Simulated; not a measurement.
# Br2Se6Ag2Cd2, a composed functional: a self-consistent calculation at fixed positions

Program: an electronic-structure code (development build), plane waves with its own PAW datasets. The cell is a known structure type with other elements put in, at an estimated volume. It was generated, and needn't be a real material.

## Input

Lengths are in Å, energies in eV and positions fractional. Keys for the starting density, mixing and convergence are left out.

```yaml
crystal:
  lattice:
    - [4.202401, 0.0, 0.0]
    - [2.1012, -6.954433, 0.0]
    - [0.0, 0.0, -10.544169]
  atoms:
    - { symbol: Br, position: [0.0, 0.0, 0.0] }
    - { symbol: Br, position: [0.0, 0.0, 0.5] }
    - { symbol: Se, position: [0.63717, 0.72566, 0.95087] }
    - { symbol: Se, position: [0.36283, 0.27434, 0.45087] }
    - { symbol: Se, position: [0.36283, 0.27434, 0.04913] }
    - { symbol: Se, position: [0.63717, 0.72566, 0.54913] }
    - { symbol: Ag, position: [0.53155, 0.9369, 0.75] }
    - { symbol: Ag, position: [0.46845, 0.0631, 0.25] }
    - { symbol: Se, position: [0.0787, 0.8426, 0.25] }
    - { symbol: Se, position: [0.9213, 0.1574, 0.75] }
    - { symbol: Cd, position: [0.24967, 0.50066, 0.75] }
    - { symbol: Cd, position: [0.75033, 0.49934, 0.25] }
kpoints:
  mp_grid: { grid: [5, 3, 2], shift: [0.0, 0.5, 0.5] }
magnetization:
  spin_polarized: false
scf:
  occupations: { method: fermi_dirac, width: 0.0209 }
  lower_state_search: "off"
hamiltonian:
  pseudopotentials: { kind: paw }
  xc: { exchange: { pbe: 0.36, rpbe: 0.64 }, correlation: lyp }
basis:
  ecutwfc: 420
```

## Result

- Free energy: -70104.7885 eV per cell, -5842.0657 eV per atom (its zero depends on the PAW datasets)
- Energy extrapolated to zero smearing: -70104.7793 eV per cell
- Valence electrons: 188
- k-points at the start of the run: 8
- Spin: not polarised

Electrons near each atom are the smooth valence density's integral over a sphere (radii in Å: Br 1.40, Se 1.40, Ag 1.40, Cd 1.40). The spheres may overlap, only waves up to 11 Å⁻¹ are summed, and the values aren't ionic charges.

| Atom | Electrons |
|---|---|
| Br 1 | 5.91 |
| Br 2 | 5.91 |
| Se 3 | 14.78 |
| Se 4 | 14.78 |
| Se 5 | 14.78 |
| Se 6 | 14.78 |
| Ag 7 | 18.16 |
| Ag 8 | 18.16 |
| Se 9 | 14.91 |
| Se 10 | 14.91 |
| Cd 11 | 18.43 |
| Cd 12 | 18.43 |

Long-wave Fourier components of the smooth valence density, as its integral over the cell times exp(-iG·r), in electrons:

| h k l | d, Å | Re | Im |
|---|---|---|---|
| 0 1 0 | 6.954 | 14.5 | 0.00 |
| 0 1 1 | 5.805 | -6.42 | 0.00 |
| 0 1 -1 | 5.805 | 6.42 | 0.00 |
| 0 0 2 | 5.272 | -39.5 | 0.00 |
| 0 1 2 | 4.201 | -8.11 | 0.00 |
| 0 1 -2 | 4.201 | -8.11 | 0.00 |
| 1 0 0 | 4.023 | -31.6 | 0.00 |
| 1 1 0 | 4.023 | -31.6 | 0.00 |
| 1 0 1 | 3.759 | 1.68 | 0.00 |
| 1 0 -1 | 3.759 | -1.68 | 0.00 |
| 1 1 1 | 3.759 | -1.68 | 0.00 |
| 1 1 -1 | 3.759 | 1.68 | 0.00 |
| 0 2 0 | 3.477 | 1.20 | 0.00 |
| 0 2 1 | 3.302 | 6.39 | 0.00 |

This state isn't known to be the ground state.
